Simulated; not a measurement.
# P6Cu3LuF2, a composed functional: a self-consistent calculation at fixed positions

Program: an electronic-structure code (development build), plane waves with its own PAW datasets. The cell is disordered. It was generated, and needn't be a real material.

## Input

Lengths are in Å, energies in eV and positions fractional. Keys for the starting density, mixing and convergence are left out.

```yaml
crystal:
  lattice:
    - [4.911441, 4.999627, 0.375068]
    - [-2.113023, 4.540828, -0.384318]
    - [-0.885182, -0.510604, 5.515646]
  atoms:
    - { symbol: P, position: [0.57318, 0.883333, 0.769135] }
    - { symbol: P, position: [0.566345, 0.646986, 0.384436] }
    - { symbol: Cu, position: [0.535458, 0.395894, 0.739632] }
    - { symbol: Cu, position: [0.451577, 0.197565, 0.279574] }
    - { symbol: Lu, position: [0.218434, 0.810749, 0.042861] }
    - { symbol: F, position: [0.239599, 0.0617, 0.46249] }
    - { symbol: F, position: [0.651663, 0.620415, 0.047671] }
    - { symbol: Cu, position: [0.167647, 0.670306, 0.517424] }
    - { symbol: P, position: [0.781916, 0.037388, 0.079542] }
    - { symbol: P, position: [0.874954, 0.552927, 0.625811] }
    - { symbol: P, position: [0.895372, 0.089499, 0.695675] }
    - { symbol: P, position: [0.220608, 0.277413, 0.791944] }
kpoints:
  mp_grid: { grid: [3, 4, 3], shift: [0.0, 0.0, 0.5] }
magnetization:
  spin_polarized: false
scf:
  occupations: { method: fermi_dirac }
  lower_state_search: "off"
hamiltonian:
  pseudopotentials: { kind: paw }
  xc: { exchange: { b88: 0.48, slater: 0.52 }, correlation: lda }
basis:
  ecutwfc: 420
```

## Result

- Free energy: -40590.8430 eV per cell, -3382.5703 eV per atom (its zero depends on the PAW datasets)
- Energy extrapolated to zero smearing: -40590.7529 eV per cell
- Valence electrons: 126
- k-points at the start of the run: 19
- Spin: not polarised

Electrons near each atom are the smooth valence density's integral over a sphere (radii in Å: P 1.39, Cu 1.40, Lu 1.40, F 0.96). The spheres may overlap, only waves up to 11 Å⁻¹ are summed, and the values aren't ionic charges.

| Atom | Electrons |
|---|---|
| P 1 | 4.78 |
| P 2 | 4.68 |
| Cu 3 | 18.71 |
| Cu 4 | 18.36 |
| Lu 5 | 22.87 |
| F 6 | 6.70 |
| F 7 | 6.72 |
| Cu 8 | 18.51 |
| P 9 | 4.39 |
| P 10 | 4.71 |
| P 11 | 4.58 |
| P 12 | 4.60 |

Long-wave Fourier components of the smooth valence density, as its integral over the cell times exp(-iG·r), in electrons:

| h k l | d, Å | Re | Im |
|---|---|---|---|
| 1 0 0 | 6.555 | -24.1 | -31.6 |
| 0 0 1 | 5.559 | -2.62 | 1.97 |
| 0 1 0 | 4.707 | -4.25 | 9.94 |
| 1 1 0 | 4.638 | 27.8 | 16.8 |
| 1 0 -1 | 4.460 | 7.77 | 1.94 |
| 1 0 1 | 4.049 | -15.3 | 8.72 |
| 1 1 -1 | 3.794 | 10.8 | -30.3 |
| 0 1 -1 | 3.689 | 8.01 | 28.7 |
| 0 1 1 | 3.503 | 9.76 | -8.44 |
| 1 1 1 | 3.367 | 12.4 | 0.22 |
| 1 -1 0 | 3.327 | -10.3 | -37.3 |
| 2 0 0 | 3.277 | -6.38 | -22.7 |
| 2 1 0 | 3.255 | 13.4 | -22.2 |
| 2 1 -1 | 2.988 | 1.35 | 9.31 |

This state isn't known to be the ground state.
